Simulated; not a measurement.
# SnGeLi2Pt2, a composed functional: a self-consistent calculation at fixed positions

Program: an electronic-structure code (development build), plane waves with its own PAW datasets. The cell is a crystal's, with a point defect. It was generated, and needn't be a real material.

## Input

Lengths are in Å, energies in eV and positions fractional. Keys for the starting density, mixing and convergence are left out.

```yaml
crystal:
  lattice:
    - [-5.797555, 2.931403, 2.898767]
    - [2.904766, 0.006564, 2.904181]
    - [2.895036, 2.907626, 0.016294]
  atoms:
    - { symbol: Sn, position: [0.273259, 0.741874, 0.787087] }
    - { symbol: Ge, position: [0.77792, 0.311461, 0.220009] }
    - { symbol: Li, position: [0.998135, 0.011987, 0.00781] }
    - { symbol: Li, position: [0.479743, 0.425027, 0.570569] }
    - { symbol: Pt, position: [0.11249, 0.349626, 0.37071] }
    - { symbol: Pt, position: [0.60796, 0.791357, 0.898136] }
kpoints:
  mp_grid: { grid: [3, 5, 5], shift: [0.0, 0.5, 0.0] }
magnetization:
  spin_polarized: false
scf:
  occupations: { method: gaussian, width: 0.2054 }
  lower_state_search: "off"
hamiltonian:
  pseudopotentials: { kind: paw }
  xc:
    exchange: { pbe: { weight: 1.0, kappa: 0.495, mu: 0.2635 } }
    correlation: lda
basis:
  ecutwfc: 420
```

## Result

- Free energy: -36182.1926 eV per cell, -6030.3654 eV per atom (its zero depends on the PAW datasets)
- Energy extrapolated to zero smearing: -36182.1623 eV per cell
- Valence electrons: 70
- k-points at the start of the run: 38
- Spin: not polarised

Electrons near each atom are the smooth valence density's integral over a sphere (radii in Å: Sn 1.40, Ge 1.40, Li 1.40, Pt 1.40). The spheres may overlap, only waves up to 11 Å⁻¹ are summed, and the values aren't ionic charges.

| Atom | Electrons |
|---|---|
| Sn 1 | 12.86 |
| Ge 2 | 13.41 |
| Li 3 | 3.28 |
| Li 4 | 3.39 |
| Pt 5 | 17.43 |
| Pt 6 | 17.45 |

Long-wave Fourier components of the smooth valence density, as its integral over the cell times exp(-iG·r), in electrons:

| h k l | d, Å | Re | Im |
|---|---|---|---|
| 1 0 0 | 6.720 | 0.15 | -0.23 |
| 1 -1 -1 | 3.501 | 1.02 | -2.89 |
| 0 0 1 | 3.498 | 5.69 | -2.15 |
| 0 1 0 | 3.495 | -8.31 | 0.36 |
| 0 1 1 | 3.362 | -21.6 | 26.4 |
| 2 0 0 | 3.360 | -9.72 | -17.0 |
| 1 -1 0 | 3.352 | -8.99 | 22.0 |
| 1 0 -1 | 3.337 | -18.4 | 27.6 |
| 1 0 1 | 2.912 | -0.63 | -4.22 |
| 2 -1 -1 | 2.899 | -0.10 | 0.43 |
| 1 1 0 | 2.899 | 0.50 | -13.7 |
| 1 1 1 | 2.676 | 1.11 | -2.79 |
| 2 -1 0 | 2.668 | 1.07 | 0.90 |
| 2 0 -1 | 2.652 | -1.84 | -2.63 |

This state isn't known to be the ground state.
